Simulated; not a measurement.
# S6P2Hg2, a composed functional: a self-consistent calculation at fixed positions

Program: an electronic-structure code (development build), plane waves with its own PAW datasets. The cell is strained, with displaced atoms. It was generated, and needn't be a real material.

## Input

Lengths are in Å, energies in eV and positions fractional. Keys for the starting density, mixing and convergence are left out.

```yaml
crystal:
  lattice:
    - [6.156155, 0.023504, 0.000546]
    - [-2.98289, 5.401466, 0.003513]
    - [-1.904342, -1.940109, 6.491662]
  atoms:
    - { symbol: S, position: [0.101553, 0.346052, 0.200576] }
    - { symbol: S, position: [0.946361, 0.670659, 0.820919] }
    - { symbol: S, position: [0.241956, 0.218706, 0.727078] }
    - { symbol: S, position: [0.705145, 0.734006, 0.256618] }
    - { symbol: S, position: [0.500935, 0.111603, 0.27143] }
    - { symbol: S, position: [0.457226, 0.844966, 0.685673] }
    - { symbol: P, position: [0.429799, 0.431755, 0.339195] }
    - { symbol: P, position: [0.523866, 0.572715, 0.67538] }
    - { symbol: Hg, position: [0.896656, 0.262822, 0.660545] }
    - { symbol: Hg, position: [0.112674, 0.755287, 0.351385] }
kpoints:
  mp_grid: { grid: [4, 4, 3], shift: [0.0, 0.5, 0.5] }
magnetization:
  spin_polarized: false
scf:
  occupations: { method: fermi_dirac }
  lower_state_search: "off"
hamiltonian:
  pseudopotentials: { kind: paw }
  xc: { exchange: r2scan, correlation: pbe }
basis:
  ecutwfc: 500
```

## Result

- Free energy: -34606.2113 eV per cell, -3460.6211 eV per atom (its zero depends on the PAW datasets)
- Energy extrapolated to zero smearing: -34606.2113 eV per cell
- Valence electrons: 86
- k-points at the start of the run: 24
- Spin: not polarised

Electrons near each atom are the smooth valence density's integral over a sphere (radii in Å: S 1.32, P 1.39, Hg 1.40). The spheres may overlap, only waves up to 11 Å⁻¹ are summed, and the values aren't ionic charges.

| Atom | Electrons |
|---|---|
| S 1 | 5.84 |
| S 2 | 5.28 |
| S 3 | 5.52 |
| S 4 | 5.48 |
| S 5 | 5.28 |
| S 6 | 5.67 |
| P 7 | 5.70 |
| P 8 | 5.25 |
| Hg 9 | 18.71 |
| Hg 10 | 18.66 |

Long-wave Fourier components of the smooth valence density, as the integral over the cell of the density times exp(-iG·r), in electrons:

| h k l | d, Å | Re | Im |
|---|---|---|---|
| 0 0 1 | 6.493 | -23.7 | 0.17 |
| 1 -1 0 | 5.274 | -13.5 | 0.69 |
| 0 1 0 | 5.189 | -5.24 | 1.24 |
| 1 0 0 | 5.013 | 17.5 | -4.19 |
| 1 0 -1 | 4.960 | 6.46 | -0.72 |
| 0 1 -1 | 4.769 | -20.0 | -0.09 |
| 1 -1 -1 | 4.315 | 25.8 | 0.94 |
| 1 -1 1 | 3.904 | -6.97 | -1.86 |
| 0 1 1 | 3.586 | 18.0 | -1.79 |
| 1 0 1 | 3.403 | -17.5 | 4.00 |
| 1 0 -2 | 3.353 | -17.2 | -1.40 |
| 0 0 2 | 3.247 | -26.2 | -0.42 |
| 0 1 -2 | 3.191 | 25.8 | 1.63 |
| 1 1 -1 | 3.133 | -31.1 | 0.29 |

This state isn't known to be the ground state.
